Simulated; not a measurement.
# Li8Se8, PBE: a self-consistent calculation at fixed positions

Program: an electronic-structure code (development build), plane waves with its own PAW datasets. The cell is a known structure type with other elements put in, then strained and with its atoms displaced. It was generated, and needn't be a real material.

## Input

Lengths are in Å, energies in eV and positions fractional. Keys for the starting density, mixing and convergence are left out.

```yaml
crystal:
  lattice:
    - [7.498343, 0.096781, 0.024078]
    - [0.105038, 8.123457, 0.03519]
    - [0.020644, 0.027801, 6.332584]
  atoms:
    - { symbol: Li, position: [0.135641, 0.152814, 0.43648] }
    - { symbol: Li, position: [0.635275, 0.362289, 0.446976] }
    - { symbol: Li, position: [0.889705, 0.130108, 0.990682] }
    - { symbol: Li, position: [0.908838, 0.861935, 0.471521] }
    - { symbol: Li, position: [0.134235, 0.901715, 0.003866] }
    - { symbol: Li, position: [0.350686, 0.64612, 0.459655] }
    - { symbol: Li, position: [0.380343, 0.339159, 0.940634] }
    - { symbol: Li, position: [0.605914, 0.634543, 0.956916] }
    - { symbol: Se, position: [0.190368, 0.859352, 0.325632] }
    - { symbol: Se, position: [0.668811, 0.649637, 0.316993] }
    - { symbol: Se, position: [0.844731, 0.855642, 0.839223] }
    - { symbol: Se, position: [0.856786, 0.156737, 0.331126] }
    - { symbol: Se, position: [0.182745, 0.133869, 0.8767] }
    - { symbol: Se, position: [0.337153, 0.346206, 0.342683] }
    - { symbol: Se, position: [0.320364, 0.606255, 0.77842] }
    - { symbol: Se, position: [0.684582, 0.335236, 0.837797] }
kpoints:
  mp_grid: { grid: [3, 3, 3], shift: [0.5, 0.5, 0.5] }
magnetization:
  spin_polarized: false
scf:
  occupations: { method: fermi_dirac, width: 0.0209 }
  lower_state_search: "off"
hamiltonian:
  pseudopotentials: { kind: paw }
  xc: pbe
basis:
  ecutwfc: 420
```

## Result

- Free energy: -45394.1623 eV per cell, -2837.1351 eV per atom (its zero depends on the PAW datasets)
- Energy extrapolated to zero smearing: -45394.1458 eV per cell
- Valence electrons: 152
- k-points at the start of the run: 14
- Spin: not polarised

Electrons near each atom are the smooth valence density's integral over a sphere (radii in Å: Li 1.40, Se 1.40). The spheres may overlap, only waves up to 11 Å⁻¹ are summed, and the values aren't ionic charges.

| Atom | Electrons |
|---|---|
| Li 1 | 3.16 |
| Li 2 | 3.01 |
| Li 3 | 3.36 |
| Li 4 | 2.96 |
| Li 5 | 3.63 |
| Li 6 | 3.52 |
| Li 7 | 3.11 |
| Li 8 | 2.90 |
| Se 9 | 15.00 |
| Se 10 | 14.80 |
| Se 11 | 14.81 |
| Se 12 | 14.93 |
| Se 13 | 14.92 |
| Se 14 | 14.84 |
| Se 15 | 14.87 |
| Se 16 | 14.80 |

Long-wave Fourier components of the smooth valence density, as its integral over the cell times exp(-iG·r), in electrons:

| h k l | d, Å | Re | Im |
|---|---|---|---|
| 0 1 0 | 8.121 | 1.01 | -4.88 |
| 1 0 0 | 7.496 | 2.30 | -4.18 |
| 0 0 1 | 6.332 | 0.84 | -3.14 |
| 1 1 0 | 5.581 | 41.6 | -1.17 |
| 1 -1 0 | 5.439 | 41.5 | -1.45 |
| 0 1 1 | 5.015 | 6.03 | -8.79 |
| 0 1 -1 | 4.973 | 6.62 | -0.24 |
| 1 0 1 | 4.853 | 3.38 | 2.80 |
| 1 0 -1 | 4.822 | 4.40 | 4.79 |
| 1 1 1 | 4.209 | -16.3 | -1.00 |
| 1 1 -1 | 4.165 | 8.56 | -3.27 |
| 1 -1 -1 | 4.128 | 6.85 | -3.17 |
| 1 -1 1 | 4.123 | 3.13 | -8.59 |
| 0 2 0 | 4.061 | -25.9 | -1.12 |

This state isn't known to be the ground state.
